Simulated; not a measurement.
# Zr6S6Ge6, PBE: a self-consistent calculation at fixed positions

Program: an electronic-structure code (development build), plane waves with its own PAW datasets. The cell is a slab in vacuum. It was generated, and needn't be a real material.

## Input

Lengths are in Å, energies in eV and positions fractional. Keys for the starting density, mixing and convergence are left out.

```yaml
crystal:
  lattice:
    - [3.688932, 0.0, 0.0]
    - [0.179046, -8.956547, 0.0]
    - [0.0, 0.0, 19.34187]
  atoms:
    - { symbol: Zr, position: [0.416889, 0.763312, 0.087154] }
    - { symbol: Zr, position: [0.512593, 0.97701, 0.264817] }
    - { symbol: Zr, position: [0.517638, 0.163523, 0.42212] }
    - { symbol: Zr, position: [0.03059, 0.373357, 0.094648] }
    - { symbol: Zr, position: [0.033225, 0.49842, 0.236541] }
    - { symbol: Zr, position: [0.999311, 0.698631, 0.44828] }
    - { symbol: S, position: [0.529814, 0.542072, 0.156646] }
    - { symbol: S, position: [0.542141, 0.709488, 0.32172] }
    - { symbol: S, position: [0.54474, 0.88836, 0.479407] }
    - { symbol: S, position: [0.974077, 0.609218, 0.035491] }
    - { symbol: S, position: [0.951049, 0.840981, 0.196451] }
    - { symbol: S, position: [0.041176, 0.949396, 0.373782] }
    - { symbol: Ge, position: [0.976487, 0.998369, 0.048304] }
    - { symbol: Ge, position: [0.052255, 0.23639, 0.212381] }
    - { symbol: Ge, position: [0.975351, 0.40021, 0.402058] }
    - { symbol: Ge, position: [0.594418, 0.139857, 0.124081] }
    - { symbol: Ge, position: [0.483829, 0.346228, 0.318597] }
    - { symbol: Ge, position: [0.495646, 0.497291, 0.479454] }
kpoints:
  mp_grid: { grid: [5, 2, 1], shift: [0.0, 0.0, 0.0] }
magnetization:
  spin_polarized: false
scf:
  occupations: { method: fermi_dirac }
  lower_state_search: "off"
hamiltonian:
  pseudopotentials: { kind: paw }
  xc: pbe
basis:
  ecutwfc: 420
```

## Result

- Free energy: -56294.4387 eV per cell, -3127.4688 eV per atom (its zero depends on the PAW datasets)
- Energy extrapolated to zero smearing: -56294.2865 eV per cell
- Valence electrons: 192
- k-points at the start of the run: 6
- Spin: not polarised

Electrons near each atom are the smooth valence density's integral over a sphere (radii in Å: Zr 1.40, S 1.32, Ge 1.40). The spheres may overlap, only waves up to 11 Å⁻¹ are summed, and the values aren't ionic charges.

| Atom | Electrons |
|---|---|
| Zr 1 | 10.11 |
| Zr 2 | 9.96 |
| Zr 3 | 9.97 |
| Zr 4 | 10.21 |
| Zr 5 | 10.34 |
| Zr 6 | 10.07 |
| S 7 | 5.73 |
| S 8 | 5.24 |
| S 9 | 5.40 |
| S 10 | 5.56 |
| S 11 | 5.43 |
| S 12 | 5.36 |
| Ge 13 | 12.83 |
| Ge 14 | 13.28 |
| Ge 15 | 13.29 |
| Ge 16 | 13.09 |
| Ge 17 | 13.22 |
| Ge 18 | 13.08 |

Long-wave Fourier components of the smooth valence density, as the integral over the cell of the density times exp(-iG·r), in electrons:

| h k l | d, Å | Re | Im |
|---|---|---|---|
| 0 0 1 | 19.342 | -7.96 | -117 |
| 0 0 2 | 9.671 | 10.5 | -4.56 |
| 0 1 0 | 8.957 | -11.9 | -16.7 |
| 0 1 1 | 8.127 | 1.65 | 6.27 |
| 0 1 -1 | 8.127 | 41.7 | -4.98 |
| 0 1 2 | 6.571 | -0.67 | 4.63 |
| 0 1 -2 | 6.571 | -4.25 | 31.5 |
| 0 0 3 | 6.447 | -16.0 | -47.3 |
| 0 1 3 | 5.233 | 9.34 | 1.26 |
| 0 1 -3 | 5.233 | 8.49 | 0.08 |
| 0 0 4 | 4.835 | 1.38 | 4.76 |
| 0 2 0 | 4.478 | 9.66 | 11.3 |
| 0 2 1 | 4.363 | 8.02 | -11.4 |
| 0 2 -1 | 4.363 | -13.1 | -12.9 |

This state isn't known to be the ground state.
